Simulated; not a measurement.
# Se8Al4Li4, r2SCAN: a self-consistent calculation at fixed positions

Program: an electronic-structure code (development build), plane waves with its own PAW datasets. The cell is a slab in vacuum. It was generated, and needn't be a real material.

## Input

Lengths are in Å, energies in eV and positions fractional. Keys for the starting density, mixing and convergence are left out.

```yaml
crystal:
  lattice:
    - [6.869828, 0.0, 0.0]
    - [0.358601, -8.175684, 0.0]
    - [0.0, 0.0, 21.10479124]
  atoms:
    - { symbol: Se, position: [0.92853, 0.115038, 0.44251416] }
    - { symbol: Se, position: [0.054107, 0.893233, 0.59520987] }
    - { symbol: Se, position: [0.553032, 0.620338, 0.59724785] }
    - { symbol: Se, position: [0.437153, 0.387845, 0.44278997] }
    - { symbol: Se, position: [0.584345, 0.145141, 0.59246191] }
    - { symbol: Se, position: [0.408221, 0.864793, 0.43582558] }
    - { symbol: Se, position: [0.905254, 0.635317, 0.43579408] }
    - { symbol: Se, position: [0.086065, 0.369707, 0.5916651] }
    - { symbol: Al, position: [0.919643, 0.128892, 0.55581306] }
    - { symbol: Al, position: [0.075038, 0.873624, 0.40421381] }
    - { symbol: Al, position: [0.568604, 0.629047, 0.40275215] }
    - { symbol: Al, position: [0.417162, 0.376418, 0.55770122] }
    - { symbol: Li, position: [0.895864, 0.626793, 0.55491155] }
    - { symbol: Li, position: [0.077853, 0.377886, 0.40499955] }
    - { symbol: Li, position: [0.579799, 0.121417, 0.40322376] }
    - { symbol: Li, position: [0.403366, 0.890931, 0.55609314] }
kpoints:
  mp_grid: { grid: [3, 3, 1], shift: [0.0, 0.5, 0.0] }
magnetization:
  spin_polarized: false
scf:
  occupations: { method: fermi_dirac }
  lower_state_search: "off"
hamiltonian:
  pseudopotentials: { kind: paw }
  xc: r2scan
efield:
  axis: 3
  dipole_correction: true
  amplitude: 0.251
basis:
  ecutwfc: 500
```

## Result

- Free energy: -46819.9639 eV per cell, -2926.2477 eV per atom (its zero depends on the PAW datasets)
- Energy extrapolated to zero smearing: -46819.8340 eV per cell
- Valence electrons: 152
- k-points at the start of the run: 5
- Spin: not polarised

Electrons near each atom are the smooth valence density's integral over a sphere (radii in Å: Se 1.40, Al 1.40, Li 1.40). The spheres may overlap, only waves up to 11 Å⁻¹ are summed, and the values aren't ionic charges.

| Atom | Electrons |
|---|---|
| Se 1 | 15.24 |
| Se 2 | 15.07 |
| Se 3 | 14.99 |
| Se 4 | 15.20 |
| Se 5 | 15.16 |
| Se 6 | 15.20 |
| Se 7 | 15.14 |
| Se 8 | 15.09 |
| Al 9 | 2.30 |
| Al 10 | 2.08 |
| Al 11 | 2.13 |
| Al 12 | 2.31 |
| Li 13 | 2.77 |
| Li 14 | 2.65 |
| Li 15 | 2.65 |
| Li 16 | 2.76 |

Long-wave Fourier components of the smooth valence density, as its integral over the cell times exp(-iG·r), in electrons:

| h k l | d, Å | Re | Im |
|---|---|---|---|
| 0 0 1 | 21.105 | -132 | 9.30 |
| 0 0 2 | 10.552 | 80.0 | -11.6 |
| 0 1 0 | 8.176 | -0.24 | -0.27 |
| 0 1 1 | 7.624 | 3.06 | 0.49 |
| 0 1 -1 | 7.624 | -2.72 | 0.70 |
| 0 0 3 | 7.035 | -14.9 | 3.21 |
| 1 0 0 | 6.863 | -0.64 | 0.75 |
| 1 0 1 | 6.527 | 0.82 | -0.78 |
| 1 0 -1 | 6.527 | 0.02 | -0.54 |
| 0 1 2 | 6.463 | -4.70 | -1.15 |
| 0 1 -2 | 6.463 | 4.71 | -1.33 |
| 1 0 2 | 5.753 | -0.67 | 0.47 |
| 1 0 -2 | 5.753 | 0.85 | 0.40 |
| 1 1 0 | 5.374 | 7.09 | 0.24 |

This state isn't known to be the ground state.
